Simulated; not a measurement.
# Te2Sn2U2, PBE0: a self-consistent calculation at fixed positions

Program: an electronic-structure code (development build), plane waves with its own PAW datasets. The cell matches entry 1537527 of the Crystallography Open Database, at 1.043 times its volume per atom.

## Input

Lengths are in Å, energies in eV and positions fractional. Keys for the starting density, mixing and convergence are left out.

```yaml
crystal:
  lattice:
    - [4.320142, 0.0, 0.0]
    - [0.0, 4.320142, 0.0]
    - [0.0, 0.0, 9.261084]
  atoms:
    - { symbol: Te, position: [0.0, 0.5, 0.6287] }
    - { symbol: Te, position: [0.5, 0.0, 0.3713] }
    - { symbol: Sn, position: [0.0, 0.0, 0.0] }
    - { symbol: Sn, position: [0.5, 0.5, 0.0] }
    - { symbol: U, position: [0.0, 0.5, 0.2734] }
    - { symbol: U, position: [0.5, 0.0, 0.7266] }
kpoints:
  mp_grid: { grid: [3, 3, 1], shift: [0, 0, 0] }
magnetization:
  spin_polarized: false
scf:
  occupations: { method: gaussian, width: 0.0168 }
hamiltonian:
  pseudopotentials: { kind: paw }
  xc: pbe0
basis:
  ecutwfc: 420
```

## Result

The hybrid ran on the mesh above. Its free energy and density were then corrected to a 4×4×2 mesh, by adding the change that a PBE run showed between the two meshes.

- Free energy: -54197.1311 eV per cell, -9032.8552 eV per atom (its zero depends on the PAW datasets)
- Valence electrons: 88
- Spin: not polarised

Electrons near each atom are the smooth valence density's integral over a sphere (radii in Å: Te 1.40, Sn 1.40, U 1.40). The spheres may overlap, only waves up to 11 Å⁻¹ are summed, and the values aren't ionic charges.

| Atom | Electrons |
|---|---|
| Te 1 | 14.22 |
| Te 2 | 14.22 |
| Sn 3 | 12.30 |
| Sn 4 | 12.30 |
| U 5 | 10.68 |
| U 6 | 10.68 |

Long-wave Fourier components of the smooth valence density, as the integral over the cell of the density times exp(-iG·r), in electrons:

| h k l | d, Å | Re | Im |
|---|---|---|---|
| 0 0 1 | 9.261 | 1.89 | 0.00 |
| 0 0 2 | 4.630 | 3.23 | 0.00 |
| 0 1 1 | 3.915 | 0.00 | -1.38 |
| 0 1 -1 | 3.915 | 0.00 | 1.38 |
| 1 0 1 | 3.915 | 0.00 | 1.38 |
| 1 0 -1 | 3.915 | 0.00 | -1.38 |
| 0 1 2 | 3.159 | 0.00 | 16.3 |
| 0 1 -2 | 3.159 | 0.00 | -16.3 |
| 1 0 2 | 3.159 | 0.00 | -16.3 |
| 1 0 -2 | 3.159 | 0.00 | 16.3 |
| 0 0 3 | 3.087 | 35.7 | 0.00 |
| 1 1 0 | 3.055 | -13.4 | 0.00 |
| 1 -1 0 | 3.055 | -13.4 | 0.00 |
| 1 1 1 | 2.901 | 29.9 | 0.01 |

This state isn't known to be the ground state.
